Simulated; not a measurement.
# HoIrF4Bi2, r2SCAN: a self-consistent calculation at fixed positions

Program: an electronic-structure code (development build), plane waves with its own PAW datasets. The cell is a known structure type with other elements put in, at an estimated volume. It was generated, and needn't be a real material.

## Input

Lengths are in Å, energies in eV and positions fractional. Keys for the starting density, mixing and convergence are left out.

```yaml
crystal:
  lattice:
    - [3.79728, 0.0, 0.0]
    - [0.0, 3.79728, 0.0]
    - [0.0, 0.0, 8.764926]
  atoms:
    - { symbol: Ho, position: [0.0, 0.0, 0.0] }
    - { symbol: Ir, position: [0.0, 0.0, 0.5] }
    - { symbol: F, position: [0.5, 0.0, 0.847] }
    - { symbol: F, position: [0.0, 0.5, 0.847] }
    - { symbol: F, position: [0.5, 0.0, 0.153] }
    - { symbol: F, position: [0.0, 0.5, 0.153] }
    - { symbol: Bi, position: [0.5, 0.5, 0.7191] }
    - { symbol: Bi, position: [0.5, 0.5, 0.2809] }
kpoints:
  mp_grid: { grid: [5, 5, 2], shift: [0.5, 0.5, 0.5] }
magnetization:
  spin_polarized: false
scf:
  occupations: { method: fermi_dirac }
hamiltonian:
  pseudopotentials: { kind: paw }
  xc: r2scan
basis:
  ecutwfc: 500
```

## Result

- Free energy: -51337.1745 eV per cell, -6417.1468 eV per atom (its zero depends on the PAW datasets)
- Energy extrapolated to zero smearing: -51336.9249 eV per cell
- Valence electrons: 96
- k-points at the start of the run: 25 (the crystal's symmetry wasn't imposed)
- Spin: not polarised

Electrons near each atom are the smooth valence density's integral over a sphere (radii in Å: Ho 1.40, Ir 1.40, F 0.96, Bi 1.40). The spheres may overlap, only waves up to 11 Å⁻¹ are summed, and the values aren't ionic charges.

| Atom | Electrons |
|---|---|
| Ho 1 | 19.11 |
| Ir 2 | 15.58 |
| F 3 | 6.85 |
| F 4 | 6.85 |
| F 5 | 6.85 |
| F 6 | 6.85 |
| Bi 7 | 12.80 |
| Bi 8 | 12.80 |

Long-wave Fourier components of the smooth valence density, as its integral over the cell times exp(-iG·r), in electrons:

| h k l | d, Å | Re | Im |
|---|---|---|---|
| 0 0 1 | 8.765 | 13.8 | 0.00 |
| 0 0 2 | 4.383 | 1.60 | 0.00 |
| 0 1 0 | 3.797 | 8.33 | 0.00 |
| 1 0 0 | 3.797 | 8.34 | 0.00 |
| 0 1 1 | 3.484 | 7.06 | 0.00 |
| 0 1 -1 | 3.484 | 7.05 | 0.00 |
| 1 0 1 | 3.484 | 7.06 | 0.00 |
| 1 0 -1 | 3.484 | 7.06 | 0.00 |
| 0 0 3 | 2.922 | -8.57 | 0.00 |
| 0 1 2 | 2.870 | 36.7 | 0.00 |
| 0 1 -2 | 2.870 | 36.7 | 0.00 |
| 1 0 2 | 2.870 | 36.7 | 0.00 |
| 1 0 -2 | 2.870 | 36.7 | 0.00 |
| 1 1 0 | 2.685 | 14.8 | 0.00 |

This state isn't known to be the ground state.
